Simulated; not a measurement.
# Al4Sm2Na2Ni, a composed functional: a self-consistent calculation at fixed positions

Program: an electronic-structure code (development build), plane waves with its own PAW datasets. The cell is a known structure type with other elements put in, then strained and with its atoms displaced. It was generated, and needn't be a real material.

## Input

Lengths are in Å, energies in eV and positions fractional. Keys for the starting density, mixing and convergence are left out.

```yaml
crystal:
  lattice:
    - [-0.002765, 4.308242, -0.000771]
    - [4.306305, -0.002765, 0.004656]
    - [2.140879, 2.154541, -10.0904]
  atoms:
    - { symbol: Al, position: [0.059857, 0.566285, 0.866644] }
    - { symbol: Al, position: [0.55108, 0.061015, 0.864978] }
    - { symbol: Al, position: [0.906712, 0.425079, 0.13325] }
    - { symbol: Al, position: [0.429588, 0.937951, 0.129739] }
    - { symbol: Sm, position: [0.201708, 0.194613, 0.634713] }
    - { symbol: Sm, position: [0.821132, 0.802586, 0.37784] }
    - { symbol: Na, position: [0.348308, 0.339546, 0.317902] }
    - { symbol: Na, position: [0.655538, 0.679672, 0.673375] }
    - { symbol: Ni, position: [0.99574, 0.973224, 0.011875] }
kpoints:
  mp_grid: { grid: [4, 4, 2], shift: [0.5, 0.5, 0.0] }
magnetization:
  spin_polarized: false
scf:
  occupations: { method: fermi_dirac }
hamiltonian:
  pseudopotentials: { kind: paw }
  xc: { exchange: r2scan, correlation: pbe }
basis:
  ecutwfc: 500
```

## Result

- Free energy: -27487.1411 eV per cell, -3054.1268 eV per atom (its zero depends on the PAW datasets)
- Energy extrapolated to zero smearing: -27486.9853 eV per cell
- Valence electrons: 80
- k-points at the start of the run: 16
- Spin: not polarised

Electrons near each atom are the smooth valence density's integral over a sphere (radii in Å: Al 1.40, Sm 1.40, Na 1.40, Ni 1.38). The spheres may overlap, only waves up to 11 Å⁻¹ are summed, and the values aren't ionic charges.

| Atom | Electrons |
|---|---|
| Al 1 | 2.05 |
| Al 2 | 2.06 |
| Al 3 | 2.11 |
| Al 4 | 2.12 |
| Sm 5 | 13.74 |
| Sm 6 | 13.72 |
| Na 7 | 8.58 |
| Na 8 | 8.56 |
| Ni 9 | 17.87 |

Long-wave Fourier components of the smooth valence density, as its integral over the cell times exp(-iG·r), in electrons:

| h k l | d, Å | Re | Im |
|---|---|---|---|
| 0 0 1 | 10.092 | -3.72 | -0.64 |
| 0 0 2 | 5.046 | 4.46 | -2.88 |
| 1 0 1 | 4.214 | 17.8 | -1.84 |
| 0 1 0 | 4.213 | 15.8 | 3.05 |
| 1 0 0 | 4.213 | 15.2 | 0.00 |
| 0 1 1 | 4.210 | 17.0 | 1.43 |
| 0 1 -1 | 3.631 | 10.1 | 1.43 |
| 1 0 2 | 3.629 | 10.1 | 1.69 |
| 1 0 -1 | 3.628 | 9.76 | 1.58 |
| 0 1 2 | 3.623 | 9.38 | 1.58 |
| 0 0 3 | 3.364 | 39.5 | -3.89 |
| 1 -1 0 | 3.048 | 41.9 | -2.88 |
| 1 1 1 | 3.044 | 41.9 | -0.96 |
| 0 1 -2 | 2.948 | 23.5 | 6.28 |

This state isn't known to be the ground state.
